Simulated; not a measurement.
# Ru2Bi4O8, a composed functional: a self-consistent calculation at fixed positions

Program: an electronic-structure code (development build), plane waves with its own PAW datasets. The cell is a known structure type with other elements put in, at an estimated volume. It was generated, and needn't be a real material.

## Input

Lengths are in Å, energies in eV and positions fractional. Keys for the starting density, mixing and convergence are left out.

```yaml
crystal:
  lattice:
    - [0.0, 0.0, 5.832919]
    - [4.256535, -4.256535, 2.916459]
    - [4.256535, 4.256535, -2.916459]
  atoms:
    - { symbol: Ru, position: [0.1763, 0.0, 0.0] }
    - { symbol: Ru, position: [0.671, 0.0, 0.0] }
    - { symbol: Bi, position: [0.3316, 0.8367, 0.4999] }
    - { symbol: Bi, position: [0.1683, 0.5001, 0.8367] }
    - { symbol: Bi, position: [0.6684, 0.1633, 0.5001] }
    - { symbol: Bi, position: [0.8317, 0.4999, 0.1633] }
    - { symbol: O, position: [0.857, 0.895, 0.301] }
    - { symbol: O, position: [0.752, 0.699, 0.895] }
    - { symbol: O, position: [0.451, 0.105, 0.699] }
    - { symbol: O, position: [0.556, 0.301, 0.105] }
    - { symbol: O, position: [0.262, 0.101, 0.303] }
    - { symbol: O, position: [0.363, 0.697, 0.101] }
    - { symbol: O, position: [0.06, 0.899, 0.697] }
    - { symbol: O, position: [0.959, 0.303, 0.899] }
kpoints:
  mp_grid: { grid: [4, 3, 3], shift: [0.0, 0.0, 0.0] }
magnetization:
  spin_polarized: false
scf:
  occupations: { method: fermi_dirac }
  lower_state_search: "off"
hamiltonian:
  pseudopotentials: { kind: paw }
  xc: { exchange: { rpbe: 0.31, pbe: 0.69 }, correlation: pbe }
basis:
  ecutwfc: 420
```

## Result

- Free energy: -65901.7598 eV per cell, -4707.2686 eV per atom (its zero depends on the PAW datasets)
- Energy extrapolated to zero smearing: -65901.5873 eV per cell
- Valence electrons: 140
- k-points at the start of the run: 19
- Spin: not polarised

Electrons near each atom are the smooth valence density's integral over a sphere (radii in Å: Ru 1.40, Bi 1.40, O 0.95). The spheres may overlap, only waves up to 11 Å⁻¹ are summed, and the values aren't ionic charges.

| Atom | Electrons |
|---|---|
| Ru 1 | 15.88 |
| Ru 2 | 15.90 |
| Bi 3 | 12.74 |
| Bi 4 | 12.74 |
| Bi 5 | 12.74 |
| Bi 6 | 12.74 |
| O 7 | 5.71 |
| O 8 | 5.71 |
| O 9 | 5.71 |
| O 10 | 5.71 |
| O 11 | 5.71 |
| O 12 | 5.71 |
| O 13 | 5.71 |
| O 14 | 5.71 |

Long-wave Fourier components of the smooth valence density, as its integral over the cell times exp(-iG·r), in electrons:

| h k l | d, Å | Re | Im |
|---|---|---|---|
| 0 0 1 | 6.020 | 26.6 | 0.00 |
| 0 1 0 | 6.020 | 26.6 | 0.00 |
| 1 0 0 | 4.812 | -0.84 | -0.44 |
| 1 0 -1 | 4.812 | -0.84 | -0.44 |
| 1 1 -1 | 4.812 | -0.84 | -0.44 |
| 1 1 0 | 4.812 | -0.84 | -0.44 |
| 0 1 -1 | 4.256 | -7.83 | 0.00 |
| 0 1 1 | 4.256 | -7.83 | 0.00 |
| 1 0 1 | 3.188 | 18.8 | 8.98 |
| 1 0 -2 | 3.188 | -19.0 | -9.13 |
| 1 1 -2 | 3.188 | 18.8 | 8.99 |
| 1 -1 0 | 3.188 | -19.0 | -9.13 |
| 1 1 1 | 3.188 | -19.0 | -9.13 |
| 1 2 -1 | 3.188 | -19.0 | -9.13 |

This state isn't known to be the ground state.
